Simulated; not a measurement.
# Se4GaW, r2SCAN with spin-orbit coupling: a self-consistent calculation at fixed positions

Program: an electronic-structure code (development build), plane waves with its own PAW datasets. The cell is a known structure type with other elements put in, at an estimated volume. It was generated, and needn't be a real material.

## Input

Lengths are in Å, energies in eV and positions fractional. Keys for the starting density, mixing and convergence are left out.

```yaml
crystal:
  lattice:
    - [6.218027, 0.0, 0.0]
    - [0.0, 3.73999, 0.0]
    - [0.0, 0.0, 6.319961]
  atoms:
    - { symbol: Se, position: [0.25, 0.0, 0.33] }
    - { symbol: Se, position: [0.75, 0.0, 0.67] }
    - { symbol: Ga, position: [0.0, 0.0, 0.0] }
    - { symbol: Se, position: [0.25, 0.5, 0.83] }
    - { symbol: Se, position: [0.75, 0.5, 0.17] }
    - { symbol: W, position: [0.0, 0.5, 0.5], spin: 1, spin_axis: [0.0, 0.0, 1.0] }
kpoints:
  mp_grid: { grid: [3, 5, 3], shift: [0.0, 0.0, 0.5] }
magnetization:
  noncollinear: true
  spin_orbit: true
scf:
  occupations: { method: fermi_dirac }
hamiltonian:
  pseudopotentials: { kind: paw_fr }
  xc: r2scan
basis:
  ecutwfc: 500
```

## Result

- Free energy: -36061.8228 eV per cell, -6010.3038 eV per atom (its zero depends on the PAW datasets)
- Energy extrapolated to zero smearing: -36061.7830 eV per cell
- Valence electrons: 91
- k-points at the start of the run: 15
- Spin: spinor wavefunctions
- Total spin moment of the cell: about (0.0, 0.0, 0.3) μB

Electrons near each atom are the smooth valence density's integral over a sphere (radii in Å: Se 1.40, Ga 1.40, W 1.40). The spheres may overlap, only waves up to 11 Å⁻¹ are summed, and the values aren't ionic charges. The spin moments are the program's own, under a smooth weight round each atom that overlaps its neighbours', so an atom can show some of a neighbour's spin and they needn't add up to the total.

| Atom | Electrons | Spin moment (x, y, z), μB |
|---|---|---|
| Se 1 | 15.04 | 0.00, 0.00, -0.02 |
| Se 2 | 15.04 | 0.00, 0.00, -0.02 |
| Ga 3 | 11.89 | 0.00, 0.00, 0.01 |
| Se 4 | 15.02 | 0.00, 0.00, -0.02 |
| Se 5 | 15.02 | 0.00, 0.00, -0.02 |
| W 6 | 12.08 | 0.00, 0.00, 0.30 |

Long-wave Fourier components of the smooth valence density, as its integral over the cell times exp(-iG·r), in electrons:

| h k l | d, Å | Re | Im |
|---|---|---|---|
| 0 0 1 | 6.320 | -0.08 | 0.00 |
| 1 0 0 | 6.218 | 23.3 | 0.00 |
| 1 0 1 | 4.432 | 0.71 | 0.00 |
| 1 0 -1 | 4.432 | 0.62 | 0.00 |
| 0 1 0 | 3.740 | 1.06 | 0.00 |
| 0 1 1 | 3.219 | -4.75 | 0.00 |
| 0 1 -1 | 3.219 | -4.75 | 0.00 |
| 1 1 0 | 3.205 | 1.57 | 0.00 |
| 1 -1 0 | 3.205 | 1.57 | 0.00 |
| 0 0 2 | 3.160 | -7.22 | 0.00 |
| 2 0 0 | 3.109 | -27.8 | 0.00 |
| 1 1 1 | 2.858 | -21.4 | 0.00 |
| 1 1 -1 | 2.858 | 52.5 | 0.00 |
| 1 -1 1 | 2.858 | -21.4 | 0.00 |

This state isn't known to be the ground state.
